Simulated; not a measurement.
# O6Nd2Al2, PBE: a self-consistent calculation at fixed positions

Program: an electronic-structure code (development build), plane waves with its own PAW datasets. The cell is disordered. It was generated, and needn't be a real material.

## Input

Lengths are in Å, energies in eV and positions fractional. Keys for the starting density, mixing and convergence are left out.

```yaml
crystal:
  lattice:
    - [3.94351, 0.44932, 0.428336]
    - [-0.426638, 5.094963, 0.243397]
    - [0.416118, -0.380168, 5.615894]
  atoms:
    - { symbol: O, position: [0.50866, 0.853664, 0.718838] }
    - { symbol: O, position: [0.731683, 0.913098, 0.46116] }
    - { symbol: O, position: [0.894136, 0.93073, 0.734051] }
    - { symbol: O, position: [0.817826, 0.201809, 0.546983] }
    - { symbol: O, position: [0.646484, 0.531729, 0.494743] }
    - { symbol: O, position: [0.18965, 0.409765, 0.224027] }
    - { symbol: Nd, position: [0.25511, 0.295327, 0.786152] }
    - { symbol: Nd, position: [0.663503, 0.688453, 0.088243] }
    - { symbol: Al, position: [0.112424, 0.036325, 0.231991] }
    - { symbol: Al, position: [0.129046, 0.684836, 0.475255] }
kpoints:
  mp_grid: { grid: [5, 4, 3], shift: [0.0, 0.5, 0.5] }
magnetization:
  spin_polarized: false
scf:
  occupations: { method: fermi_dirac }
  lower_state_search: "off"
hamiltonian:
  pseudopotentials: { kind: paw }
  xc: pbe
basis:
  ecutwfc: 420
```

## Result

- Free energy: -19126.4180 eV per cell, -1912.6418 eV per atom (its zero depends on the PAW datasets)
- Energy extrapolated to zero smearing: -19125.9429 eV per cell
- Valence electrons: 70
- k-points at the start of the run: 30
- Spin: not polarised

Electrons near each atom are the smooth valence density's integral over a sphere (radii in Å: O 0.95, Nd 1.40, Al 1.40). The spheres may overlap, only waves up to 11 Å⁻¹ are summed, and the values aren't ionic charges.

| Atom | Electrons |
|---|---|
| O 1 | 5.66 |
| O 2 | 5.82 |
| O 3 | 5.71 |
| O 4 | 5.66 |
| O 5 | 5.64 |
| O 6 | 5.72 |
| Nd 7 | 11.76 |
| Nd 8 | 11.83 |
| Al 9 | 2.91 |
| Al 10 | 3.13 |

Long-wave Fourier components of the smooth valence density, as its integral over the cell times exp(-iG·r), in electrons:

| h k l | d, Å | Re | Im |
|---|---|---|---|
| 0 0 1 | 5.557 | -6.57 | 8.06 |
| 0 1 0 | 5.113 | -1.37 | 3.26 |
| 1 0 0 | 3.929 | -3.91 | 9.15 |
| 0 1 -1 | 3.825 | -10.4 | -5.95 |
| 0 1 1 | 3.703 | 0.53 | 12.9 |
| 1 0 1 | 3.507 | 1.38 | -9.79 |
| 1 1 0 | 3.177 | -11.0 | -1.39 |
| 1 -1 0 | 3.057 | 17.7 | 15.2 |
| 1 0 -1 | 2.975 | -2.92 | -8.37 |
| 1 1 1 | 2.913 | -10.5 | -2.07 |
| 1 -1 1 | 2.872 | 3.96 | -0.33 |
| 0 0 2 | 2.779 | -3.55 | -6.33 |
| 1 1 -1 | 2.626 | -5.99 | -2.52 |
| 0 2 0 | 2.556 | -2.80 | 9.29 |

This state isn't known to be the ground state.
